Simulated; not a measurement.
# PbI2Te3, PBE: a self-consistent calculation at fixed positions

Program: an electronic-structure code (development build), plane waves with its own PAW datasets. The cell is a stack of two films. It was generated, and needn't be a real material.

## Input

Lengths are in Å, energies in eV and positions fractional. Keys for the starting density, mixing and convergence are left out.

```yaml
crystal:
  lattice:
    - [4.38944, 2.9e-05, 0.00168]
    - [-2.194695, 3.804634, -0.001933]
    - [0.005122, -0.003846, 13.371304]
  atoms:
    - { symbol: Pb, position: [0.519557, 0.768373, 0.228882] }
    - { symbol: I, position: [0.772858, 0.354416, 0.392727] }
    - { symbol: I, position: [0.279498, 0.078314, 0.095604] }
    - { symbol: Te, position: [0.078385, 0.673506, 0.751187] }
    - { symbol: Te, position: [0.815747, 0.036283, 0.906136] }
    - { symbol: Te, position: [0.54914, 0.511954, 0.60489] }
kpoints:
  mp_grid: { grid: [5, 5, 2], shift: [0.0, 0.5, 0.0] }
magnetization:
  spin_polarized: false
scf:
  occupations: { method: fermi_dirac }
  lower_state_search: "off"
hamiltonian:
  pseudopotentials: { kind: paw }
  xc: pbe
basis:
  ecutwfc: 420
```

## Result

- Free energy: -47872.0677 eV per cell, -7978.6779 eV per atom (its zero depends on the PAW datasets)
- Energy extrapolated to zero smearing: -47872.0479 eV per cell
- Valence electrons: 96
- k-points at the start of the run: 26
- Spin: not polarised

Electrons near each atom are the smooth valence density's integral over a sphere (radii in Å: Pb 1.40, I 1.40, Te 1.40). The spheres may overlap, only waves up to 11 Å⁻¹ are summed, and the values aren't ionic charges.

| Atom | Electrons |
|---|---|
| Pb 1 | 11.93 |
| I 2 | 15.06 |
| I 3 | 15.13 |
| Te 4 | 13.84 |
| Te 5 | 13.95 |
| Te 6 | 13.97 |

Long-wave Fourier components of the smooth valence density, as its integral over the cell times exp(-iG·r), in electrons:

| h k l | d, Å | Re | Im |
|---|---|---|---|
| 0 0 1 | 13.371 | 3.21 | 0.67 |
| 0 0 2 | 6.686 | -7.88 | -2.78 |
| 0 0 3 | 4.457 | 0.98 | -4.11 |
| 0 1 0 | 3.805 | -0.97 | 1.93 |
| 1 0 0 | 3.802 | -6.01 | 9.55 |
| 1 -1 0 | 3.802 | -3.02 | -6.09 |
| 0 1 -1 | 3.660 | 40.5 | 9.27 |
| 0 1 1 | 3.659 | 22.6 | -6.83 |
| 1 -1 1 | 3.658 | 4.61 | 10.2 |
| 1 0 1 | 3.658 | 7.02 | 1.58 |
| 1 0 -1 | 3.657 | 8.25 | -27.3 |
| 1 -1 -1 | 3.656 | 3.62 | 4.29 |
| 0 0 4 | 3.343 | -17.2 | 3.50 |
| 0 1 -2 | 3.308 | -1.45 | -24.2 |

This state isn't known to be the ground state.
